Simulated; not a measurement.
# Ca4As2, HSE06: a self-consistent calculation at fixed positions

Program: an electronic-structure code (development build), plane waves with its own PAW datasets. The cell is strained, with displaced atoms. It was generated, and needn't be a real material.

## Input

Lengths are in Å, energies in eV and positions fractional. Keys for the starting density, mixing and convergence are left out.

```yaml
crystal:
  lattice:
    - [0.022768, 4.523021, -0.007124]
    - [4.551418, 0.022768, 0.052653]
    - [2.198617, 2.284865, -7.582411]
  atoms:
    - { symbol: Ca, position: [0.47891, 0.990168, 0.010747] }
    - { symbol: Ca, position: [0.069993, 0.492274, 0.018296] }
    - { symbol: Ca, position: [0.343226, 0.3839, 0.309403] }
    - { symbol: Ca, position: [0.703095, 0.674403, 0.66644] }
    - { symbol: As, position: [0.129589, 0.108848, 0.735424] }
    - { symbol: As, position: [0.813298, 0.831364, 0.286562] }
kpoints:
  mp_grid: { grid: [3, 3, 1], shift: [0, 0, 0] }
magnetization:
  spin_polarized: false
scf:
  occupations: { method: fermi_dirac, width: 0.0701 }
hamiltonian:
  pseudopotentials: { kind: paw }
  xc: hse06
basis:
  ecutwfc: 420
```

## Result

The hybrid ran on the mesh above. Its free energy and density were then corrected to a 4×4×3 mesh, by adding the change that a PBE run showed between the two meshes.

- Free energy: -16989.6625 eV per cell, -2831.6104 eV per atom (its zero depends on the PAW datasets)
- Valence electrons: 70
- k-points at the start of the run: 5
- Spin: not polarised

Electrons near each atom are the smooth valence density's integral over a sphere (radii in Å: Ca 1.40, As 1.40). The spheres may overlap, only waves up to 11 Å⁻¹ are summed, and the values aren't ionic charges.

| Atom | Electrons |
|---|---|
| Ca 1 | 8.58 |
| Ca 2 | 8.58 |
| Ca 3 | 8.45 |
| Ca 4 | 8.37 |
| As 5 | 14.07 |
| As 6 | 14.16 |

Long-wave Fourier components of the smooth valence density, as its integral over the cell times exp(-iG·r), in electrons:

| h k l | d, Å | Re | Im |
|---|---|---|---|
| 0 0 1 | 7.604 | 5.58 | -1.85 |
| 0 1 0 | 4.387 | 6.87 | 4.70 |
| 1 0 1 | 4.339 | 7.99 | -1.53 |
| 0 1 1 | 4.332 | 9.51 | 3.07 |
| 1 0 0 | 4.331 | 6.43 | -0.63 |
| 0 0 2 | 3.802 | -16.8 | -0.65 |
| 0 1 -1 | 3.426 | -6.81 | -8.16 |
| 1 0 2 | 3.380 | -6.70 | -4.33 |
| 1 0 -1 | 3.369 | -7.83 | -10.7 |
| 0 1 2 | 3.348 | -6.43 | -0.66 |
| 1 1 1 | 3.224 | 20.7 | 5.32 |
| 1 -1 0 | 3.192 | 21.5 | 2.51 |
| 1 1 0 | 2.983 | -20.7 | 0.57 |
| 1 -1 1 | 2.963 | -13.2 | 2.80 |

This state isn't known to be the ground state.
